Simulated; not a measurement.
# SrCoO3, HSE06: a self-consistent calculation at fixed positions

Program: an electronic-structure code (development build), plane waves with its own PAW datasets. The cell is a known structure type with other elements put in, at an estimated volume. It was generated, and needn't be a real material.

## Input

Lengths are in Å, energies in eV and positions fractional. Keys for the starting density, mixing and convergence are left out.

```yaml
crystal:
  lattice:
    - [3.89646162, 0.0, 0.0]
    - [0.01115121, 3.89644232, 0.0]
    - [0.01115121, 0.01112276, 3.89643318]
  atoms:
    - { symbol: Sr, position: [0.0, 0.0, 0.0] }
    - { symbol: Co, position: [0.4893, 0.4893, 0.4893], spin: 3.0 }
    - { symbol: O, position: [0.5113, 0.5113, 0.02] }
    - { symbol: O, position: [0.02, 0.5113, 0.5113] }
    - { symbol: O, position: [0.5113, 0.02, 0.5113] }
kpoints:
  mp_grid: { grid: [5, 5, 5], shift: [0, 0, 0] }
magnetization:
  spin_polarized: true
scf:
  occupations: { method: fermi_dirac }
hamiltonian:
  pseudopotentials: { kind: paw }
  xc: hse06
basis:
  ecutwfc: 420
```

## Result

- Free energy: -10373.2948 eV per cell, -2074.6590 eV per atom (its zero depends on the PAW datasets)
- Energy extrapolated to zero smearing: -10373.2780 eV per cell
- Valence electrons: 45
- k-points at the start of the run: 19
- Spin: collinear
- Total spin moment of the cell: about 3.0 μB

Electrons near each atom are the smooth valence density's integral over a sphere (radii in Å: Sr 1.40, Co 1.39, O 0.95). The spheres may overlap, only waves up to 11 Å⁻¹ are summed, and the values aren't ionic charges. The spin moments are the program's own, from other spheres that don't overlap.

| Atom | Electrons | Spin moment, μB |
|---|---|---|
| Sr 1 | 8.02 | 0.00 |
| Co 2 | 17.45 | 2.57 |
| O 3 | 5.68 | 0.07 |
| O 4 | 5.68 | 0.07 |
| O 5 | 5.68 | 0.07 |

Long-wave Fourier components of the smooth valence density, as its integral over the cell times exp(-iG·r), in electrons:

| h k l | d, Å | Re | Im |
|---|---|---|---|
| 1 0 0 | 3.896 | -12.7 | -0.85 |
| 0 0 1 | 3.896 | -12.7 | -0.85 |
| 0 1 0 | 3.896 | -12.7 | -0.85 |
| 1 0 1 | 2.759 | 11.6 | 2.69 |
| 1 1 0 | 2.759 | 11.6 | 2.69 |
| 0 1 1 | 2.759 | 11.6 | 2.69 |
| 0 1 -1 | 2.751 | 11.6 | 0.00 |
| 1 0 -1 | 2.751 | 11.6 | 0.00 |
| 1 -1 0 | 2.751 | 11.6 | 0.00 |
| 1 1 1 | 2.256 | 3.06 | -4.93 |
| 1 1 -1 | 2.248 | 3.11 | -1.65 |
| 1 -1 1 | 2.248 | 3.11 | -1.65 |
| 1 -1 -1 | 2.248 | 3.11 | 1.65 |
| 2 0 0 | 1.948 | 19.8 | -0.31 |

This state isn't known to be the ground state. A hybrid can settle in a wrong state on a partly filled d or f shell, so these values are doubtful.
